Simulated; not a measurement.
# MoS6, a composed functional: a self-consistent calculation at fixed positions

Program: an electronic-structure code (development build), plane waves with its own PAW datasets. The system is an isolated atom, molecule or cluster in a periodic box.

## Input

Lengths are in Å, energies in eV and positions fractional. Keys for the starting density, mixing and convergence are left out.

```yaml
crystal:
  lattice:
    - [15.462843, 0.0, 0.0]
    - [0.0, 15.462843, 0.0]
    - [0.0, 0.0, 15.462843]
  atoms:
    - { symbol: Mo, position: [0.5, 0.5, 0.5], spin: 2 }
    - { symbol: S, position: [0.649448162, 0.5, 0.5] }
    - { symbol: S, position: [0.5, 0.649448162, 0.5] }
    - { symbol: S, position: [0.350551838, 0.5, 0.5] }
    - { symbol: S, position: [0.5, 0.350551838, 0.5] }
    - { symbol: S, position: [0.5, 0.5, 0.649448162] }
    - { symbol: S, position: [0.5, 0.5, 0.350551838] }
kpoints:
  mp_grid: { grid: [1, 1, 1], shift: [0.0, 0.0, 0.0] }
magnetization:
  spin_polarized: true
scf:
  occupations: { method: fermi_dirac }
hamiltonian:
  pseudopotentials: { kind: paw }
  xc: { exchange: r2scan, correlation: pbesol }
basis:
  ecutwfc: 500
```

## Result

- Free energy: -10419.9070 eV per cell, -1488.5581 eV per atom (its zero depends on the PAW datasets)
- Energy extrapolated to zero smearing: -10419.9013 eV per cell
- Valence electrons: 50
- k-points at the start of the run: 1 (the crystal's symmetry wasn't imposed)
- Spin: collinear
- Total spin moment of the cell: about 0.0 μB

Electrons near each atom are the smooth valence density's integral over a sphere (radii in Å: Mo 1.40, S 1.32). The spheres may overlap, only waves up to 11 Å⁻¹ are summed, and the values aren't ionic charges. The spin moments are the program's own, from other spheres that don't overlap.

| Atom | Electrons | Spin moment, μB |
|---|---|---|
| Mo 1 | 13.00 | 0.00 |
| S 2 | 5.08 | -0.69 |
| S 3 | 5.08 | -0.69 |
| S 4 | 5.08 | 0.69 |
| S 5 | 5.08 | 0.69 |
| S 6 | 5.08 | -0.69 |
| S 7 | 5.08 | 0.69 |

Long-wave Fourier components of the smooth valence density, as its integral over the cell times exp(-iG·r), in electrons:

| h k l | d, Å | Re | Im |
|---|---|---|---|
| 0 0 1 | 15.463 | -43.7 | 0.00 |
| 0 1 0 | 15.463 | -43.7 | 0.00 |
| 1 0 0 | 15.463 | -43.7 | 0.00 |
| 0 1 1 | 10.934 | 37.7 | 0.00 |
| 0 1 -1 | 10.934 | 37.7 | 0.00 |
| 1 0 1 | 10.934 | 37.7 | 0.00 |
| 1 0 -1 | 10.934 | 37.7 | 0.00 |
| 1 1 0 | 10.934 | 37.7 | 0.00 |
| 1 -1 0 | 10.934 | 37.7 | 0.00 |
| 1 1 1 | 8.928 | -32.0 | 0.00 |
| 1 1 -1 | 8.928 | -32.1 | 0.00 |
| 1 -1 1 | 8.928 | -32.1 | 0.00 |
| 1 -1 -1 | 8.928 | -32.1 | 0.00 |
| 0 0 2 | 7.731 | 30.4 | 0.00 |

This state isn't known to be the ground state.
